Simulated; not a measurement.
# Ru2YbGe2, a composed functional +U: a self-consistent calculation at fixed positions

Program: an electronic-structure code (development build), plane waves with its own PAW datasets. The cell is a known structure type with other elements put in, at an estimated volume. It was generated, and needn't be a real material.

## Input

Lengths are in Å, energies in eV and positions fractional. Keys for the starting density, mixing and convergence are left out.

```yaml
crystal:
  lattice:
    - [0.0, 4.18948949, 0.0]
    - [4.18948949, 0.0, 0.0]
    - [2.09474474, 2.09474474, -4.79586645]
  atoms:
    - { symbol: Ru, position: [0.75, 0.25, 0.5] }
    - { symbol: Ru, position: [0.25, 0.75, 0.5] }
    - { symbol: Yb, position: [0.0, 0.0, 0.0] }
    - { symbol: Ge, position: [0.375, 0.375, 0.25] }
    - { symbol: Ge, position: [0.625, 0.625, 0.75] }
kpoints:
  mp_grid: { grid: [5, 5, 4], shift: [0.0, 0.0, 0.0] }
magnetization:
  spin_polarized: false
scf:
  occupations: { method: fermi_dirac }
hamiltonian:
  pseudopotentials: { kind: paw }
  xc: { exchange: { pbe: 0.48, rpbe: 0.52 }, correlation: lda }
  hubbard:
    projectors: all-electron-ortho-atomic
    sites:
      - { species: Ru, l: d, u: 3.49, j: 0.46 }
      - { species: Yb, l: f, u: 5.38, j: 0.95 }
basis:
  ecutwfc: 420
```

## Result

- Free energy: -34408.9864 eV per cell, -6881.7973 eV per atom (its zero depends on the PAW datasets)
- Energy extrapolated to zero smearing: -34408.9510 eV per cell
- Valence electrons: 84
- k-points at the start of the run: 33
- Spin: not polarised

Electrons near each atom are the smooth valence density's integral over a sphere (radii in Å: Ru 1.40, Yb 1.40, Ge 1.40). The spheres may overlap, only waves up to 11 Å⁻¹ are summed, and the values aren't ionic charges.

| Atom | Electrons |
|---|---|
| Ru 1 | 15.60 |
| Ru 2 | 15.60 |
| Yb 3 | 22.19 |
| Ge 4 | 13.66 |
| Ge 5 | 13.66 |

Eigenvalues of the Hubbard occupation matrices (for one spin):

- Ru 1 4d: 0.67 0.77 0.77 0.82 0.82
- Ru 2 4d: 0.67 0.77 0.77 0.82 0.82
- Yb 3 4f: 0.99 0.99 0.99 1.00 1.00 1.00 1.00

Long-wave Fourier components of the smooth valence density, as its integral over the cell times exp(-iG·r), in electrons:

| h k l | d, Å | Re | Im |
|---|---|---|---|
| 0 0 1 | 4.796 | -6.02 | 0.00 |
| 0 1 0 | 3.839 | 3.21 | 0.00 |
| 0 1 1 | 3.839 | 3.21 | 0.00 |
| 1 0 0 | 3.839 | 3.21 | 0.00 |
| 1 0 1 | 3.839 | 3.21 | 0.00 |
| 1 1 1 | 2.962 | 16.3 | 0.00 |
| 1 -1 0 | 2.962 | 16.3 | 0.00 |
| 0 1 2 | 2.542 | 27.2 | 0.00 |
| 0 1 -1 | 2.542 | 27.2 | 0.00 |
| 1 0 2 | 2.542 | 27.2 | 0.00 |
| 1 0 -1 | 2.542 | 27.2 | 0.00 |
| 1 1 0 | 2.520 | 31.0 | 0.00 |
| 1 1 2 | 2.520 | 31.0 | 0.00 |
| 1 -1 1 | 2.520 | 31.0 | 0.00 |

This state isn't known to be the ground state.
